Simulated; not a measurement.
# RbF3V, HSE06: a self-consistent calculation at fixed positions

Program: an electronic-structure code (development build), plane waves with its own PAW datasets. The cell is strained, with displaced atoms. It was generated, and needn't be a real material.

## Input

Lengths are in Å, energies in eV and positions fractional. Keys for the starting density, mixing and convergence are left out.

```yaml
crystal:
  lattice:
    - [4.168114, 0.010182, -0.068237]
    - [0.010182, 4.19196, 0.016479]
    - [-0.068237, 0.016479, 4.210859]
  atoms:
    - { symbol: Rb, position: [0.942896, 0.022075, 0.992959] }
    - { symbol: F, position: [0.529395, 0.495133, 0.079026] }
    - { symbol: F, position: [0.969461, 0.580513, 0.508206] }
    - { symbol: F, position: [0.528822, 0.049049, 0.522353] }
    - { symbol: V, position: [0.524043, 0.507874, 0.506781], spin: 2.0 }
kpoints:
  mp_grid: { grid: [4, 4, 4], shift: [0, 0, 0] }
magnetization:
  spin_polarized: true
scf:
  occupations: { method: fermi_dirac }
hamiltonian:
  pseudopotentials: { kind: paw }
  xc: hse06
basis:
  ecutwfc: 420
```

## Result

- Free energy: -8610.9150 eV per cell, -1722.1830 eV per atom (its zero depends on the PAW datasets)
- Energy extrapolated to zero smearing: -8610.9150 eV per cell
- Valence electrons: 43
- k-points at the start of the run: 36
- Spin: collinear
- Total spin moment of the cell: about 3.0 μB

Electrons near each atom are the smooth valence density's integral over a sphere (radii in Å: Rb 1.40, F 0.96, V 1.40). The spheres may overlap, only waves up to 11 Å⁻¹ are summed, and the values aren't ionic charges. The spin moments are the program's own, from other spheres that don't overlap.

| Atom | Electrons | Spin moment, μB |
|---|---|---|
| Rb 1 | 7.51 | 0.00 |
| F 2 | 6.83 | 0.04 |
| F 3 | 6.80 | 0.03 |
| F 4 | 6.80 | 0.03 |
| V 5 | 12.84 | 1.99 |

Long-wave Fourier components of the smooth valence density, as its integral over the cell times exp(-iG·r), in electrons:

| h k l | d, Å | Re | Im |
|---|---|---|---|
| 0 0 1 | 4.209 | -11.2 | -1.12 |
| 0 1 0 | 4.192 | -10.0 | 0.63 |
| 1 0 0 | 4.166 | -10.6 | 7.05 |
| 1 0 -1 | 3.010 | 7.24 | -2.92 |
| 0 1 1 | 2.982 | 7.23 | 0.82 |
| 1 1 0 | 2.963 | 7.55 | 2.69 |
| 0 1 -1 | 2.958 | 7.12 | -5.09 |
| 1 -1 0 | 2.948 | 7.55 | -4.34 |
| 1 0 1 | 2.914 | 7.33 | 0.94 |
| 1 -1 -1 | 2.448 | 8.45 | 7.75 |
| 1 1 -1 | 2.443 | 9.66 | 0.39 |
| 1 1 1 | 2.403 | 8.05 | -4.99 |
| 1 -1 1 | 2.383 | 7.64 | 2.19 |
| 0 0 2 | 2.104 | 18.9 | -5.58 |

This state isn't known to be the ground state. A hybrid can settle in a wrong state on a partly filled d or f shell, so these values are doubtful.
